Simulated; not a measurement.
# Na6B6F24, a composed functional: a self-consistent calculation at fixed positions

Program: an electronic-structure code (development build), plane waves with its own PAW datasets. The cell is a slab in vacuum. It was generated, and needn't be a real material.

## Input

Lengths are in Å, energies in eV and positions fractional. Keys for the starting density, mixing and convergence are left out.

```yaml
crystal:
  lattice:
    - [4.616328, 0.0, 0.0]
    - [0.589566, -8.232918, 0.0]
    - [0.0, 0.0, 19.727507]
  atoms:
    - { symbol: Na, position: [0.382773, 0.433777, 0.107158] }
    - { symbol: Na, position: [0.46905, 0.737384, 0.29773] }
    - { symbol: Na, position: [0.534076, 0.049529, 0.485145] }
    - { symbol: Na, position: [0.707542, 0.987495, 0.14415] }
    - { symbol: Na, position: [0.77441, 0.299382, 0.33103] }
    - { symbol: Na, position: [0.859766, 0.608455, 0.516938] }
    - { symbol: B, position: [0.844841, 0.276612, 0.014288] }
    - { symbol: B, position: [0.914249, 0.589492, 0.202274] }
    - { symbol: B, position: [0.981628, 0.901943, 0.389923] }
    - { symbol: B, position: [0.177628, 0.83104, 0.048847] }
    - { symbol: B, position: [0.24593, 0.13728, 0.236995] }
    - { symbol: B, position: [0.321664, 0.453195, 0.423149] }
    - { symbol: F, position: [0.729753, 0.196398, 0.071277] }
    - { symbol: F, position: [0.804721, 0.510913, 0.256827] }
    - { symbol: F, position: [0.87043, 0.821291, 0.445591] }
    - { symbol: F, position: [0.31367, 0.672733, 0.054461] }
    - { symbol: F, position: [0.37585, 0.993083, 0.239085] }
    - { symbol: F, position: [0.448176, 0.293379, 0.430535] }
    - { symbol: F, position: [0.364965, 0.216257, 0.179555] }
    - { symbol: F, position: [0.425176, 0.525604, 0.367467] }
    - { symbol: F, position: [0.500513, 0.829686, 0.558901] }
    - { symbol: F, position: [0.707768, 0.438104, 0.009478] }
    - { symbol: F, position: [0.786846, 0.74457, 0.194921] }
    - { symbol: F, position: [0.852741, 0.053371, 0.380427] }
    - { symbol: F, position: [0.14655, 0.285027, 0.022205] }
    - { symbol: F, position: [0.211656, 0.597083, 0.207316] }
    - { symbol: F, position: [0.28348, 0.910407, 0.396216] }
    - { symbol: F, position: [0.881988, 0.82123, 0.040968] }
    - { symbol: F, position: [0.951581, 0.13208, 0.228521] }
    - { symbol: F, position: [0.03075, 0.441499, 0.418793] }
    - { symbol: F, position: [0.243024, 0.922809, 0.102978] }
    - { symbol: F, position: [0.303742, 0.229737, 0.290598] }
    - { symbol: F, position: [0.373335, 0.539378, 0.480194] }
    - { symbol: F, position: [0.855937, 0.493911, 0.147459] }
    - { symbol: F, position: [0.925298, 0.801665, 0.332672] }
    - { symbol: F, position: [4.7e-05, 0.115648, 0.522444] }
kpoints:
  mp_grid: { grid: [4, 3, 1], shift: [0.0, 0.5, 0.0] }
magnetization:
  spin_polarized: false
scf:
  occupations: { method: fermi_dirac }
  lower_state_search: "off"
hamiltonian:
  pseudopotentials: { kind: paw }
  xc: { exchange: { rpbe: 0.1, pbe: 0.9 }, correlation: vwn5 }
basis:
  ecutwfc: 420
```

## Result

- Free energy: -29613.0711 eV per cell, -822.5853 eV per atom (its zero depends on the PAW datasets)
- Energy extrapolated to zero smearing: -29612.8878 eV per cell
- Valence electrons: 240
- k-points at the start of the run: 7
- Spin: not polarised

Electrons near each atom are the smooth valence density's integral over a sphere (radii in Å: Na 1.40, B 1.15, F 0.96). The spheres may overlap, only waves up to 11 Å⁻¹ are summed, and the values aren't ionic charges.

| Atom | Electrons |
|---|---|
| Na 1 | 8.30 |
| Na 2 | 8.28 |
| Na 3 | 8.27 |
| Na 4 | 8.32 |
| Na 5 | 8.28 |
| Na 6 | 8.18 |
| B 7 | 4.65 |
| B 8 | 6.55 |
| B 9 | 6.11 |
| B 10 | 5.22 |
| B 11 | 6.98 |
| B 12 | 6.71 |
| F 13 | 6.81 |
| F 14 | 6.89 |
| F 15 | 6.86 |
| F 16 | 6.81 |
| F 17 | 6.95 |
| F 18 | 6.86 |
| F 19 | 6.86 |
| F 20 | 6.90 |
| F 21 | 6.54 |
| F 22 | 6.77 |
| F 23 | 6.88 |
| F 24 | 6.89 |
| F 25 | 6.80 |
| F 26 | 6.87 |
| F 27 | 6.85 |
| F 28 | 6.81 |
| F 29 | 6.88 |
| F 30 | 6.90 |
| F 31 | 6.84 |
| F 32 | 6.90 |
| F 33 | 6.88 |
| F 34 | 6.88 |
| F 35 | 6.85 |
| F 36 | 6.54 |

Long-wave Fourier components of the smooth valence density, as its integral over the cell times exp(-iG·r), in electrons:

| h k l | d, Å | Re | Im |
|---|---|---|---|
| 0 0 1 | 19.727 | -18.9 | -130 |
| 0 0 2 | 9.864 | 24.0 | -8.16 |
| 0 1 0 | 8.233 | -2.21 | 1.87 |
| 0 1 1 | 7.598 | -10.8 | -8.02 |
| 0 1 -1 | 7.598 | -5.98 | -10.3 |
| 0 0 3 | 6.576 | -14.0 | -31.3 |
| 0 1 2 | 6.321 | 0.67 | -1.96 |
| 0 1 -2 | 6.321 | -8.45 | 3.89 |
| 0 1 3 | 5.138 | -11.4 | -2.17 |
| 0 1 -3 | 5.138 | -2.20 | -9.52 |
| 0 0 4 | 4.932 | 18.2 | -9.03 |
| 1 0 0 | 4.604 | -1.48 | 6.14 |
| 1 0 1 | 4.484 | 5.41 | -0.89 |
| 1 0 -1 | 4.484 | 5.63 | -0.92 |

This state isn't known to be the ground state.
